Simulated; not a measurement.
# Fe3Ta, a composed functional: a self-consistent calculation at fixed positions

Program: an electronic-structure code (development build), plane waves with its own PAW datasets. The cell is a known structure type with other elements put in, then strained and with its atoms displaced. It was generated, and needn't be a real material.

## Input

Lengths are in Å, energies in eV and positions fractional. Keys for the starting density, mixing and convergence are left out.

```yaml
crystal:
  lattice:
    - [0.036742, 3.707648, 0.000671]
    - [3.652038, 0.036742, 0.042702]
    - [1.800488, 1.871505, -3.774795]
  atoms:
    - { symbol: Fe, position: [0.796491, 0.190062, 0.522125], spin: 4.0 }
    - { symbol: Fe, position: [0.192426, 0.764578, 0.517767], spin: 4.0 }
    - { symbol: Ta, position: [0.041621, 0.981097, 0.020659] }
    - { symbol: Fe, position: [0.536371, 0.537667, 0.945379], spin: 4.0 }
kpoints:
  mp_grid: { grid: [5, 5, 5], shift: [0, 0, 0] }
magnetization:
  spin_polarized: true
scf:
  occupations: { method: fermi_dirac }
hamiltonian:
  pseudopotentials: { kind: paw }
  xc:
    exchange: pbe
    correlation: pbe
    exx: [{ coeff: 0.192, omega: 1.151 }, { coeff: 0.102 }]
basis:
  ecutwfc: 420
```

## Result

- Free energy: -23368.2576 eV per cell, -5842.0644 eV per atom (its zero depends on the PAW datasets)
- Energy extrapolated to zero smearing: -23368.2315 eV per cell
- Valence electrons: 61
- k-points at the start of the run: 63
- Spin: collinear
- Total spin moment of the cell: about 6.0 μB

Electrons near each atom are the smooth valence density's integral over a sphere (radii in Å: Fe 1.40, Ta 1.40). The spheres may overlap, only waves up to 11 Å⁻¹ are summed, and the values aren't ionic charges. The spin moments are the program's own, from other spheres that don't overlap.

| Atom | Electrons | Spin moment, μB |
|---|---|---|
| Fe 1 | 16.31 | 2.26 |
| Fe 2 | 16.33 | 2.23 |
| Ta 3 | 11.53 | -0.48 |
| Fe 4 | 16.17 | 2.43 |

Long-wave Fourier components of the smooth valence density, as its integral over the cell times exp(-iG·r), in electrons:

| h k l | d, Å | Re | Im |
|---|---|---|---|
| 0 0 1 | 3.796 | -5.19 | 6.48 |
| 1 0 0 | 3.331 | 3.14 | 1.10 |
| 1 0 1 | 3.331 | -13.4 | -3.49 |
| 0 1 0 | 3.320 | 1.14 | 4.55 |
| 0 1 1 | 3.261 | -10.0 | -1.43 |
| 1 1 1 | 2.627 | -5.18 | -3.89 |
| 1 -1 0 | 2.576 | -2.11 | -0.02 |
| 1 1 0 | 2.178 | 29.9 | -1.43 |
| 1 -1 1 | 2.148 | 26.3 | -2.28 |
| 1 1 2 | 2.144 | 30.0 | -0.87 |
| 1 -1 -1 | 2.115 | 27.0 | -3.55 |
| 0 1 -1 | 2.103 | -7.84 | 4.62 |
| 1 0 -1 | 2.090 | -8.94 | 3.35 |
| 1 0 2 | 2.090 | 1.34 | -7.05 |

This state isn't known to be the ground state.
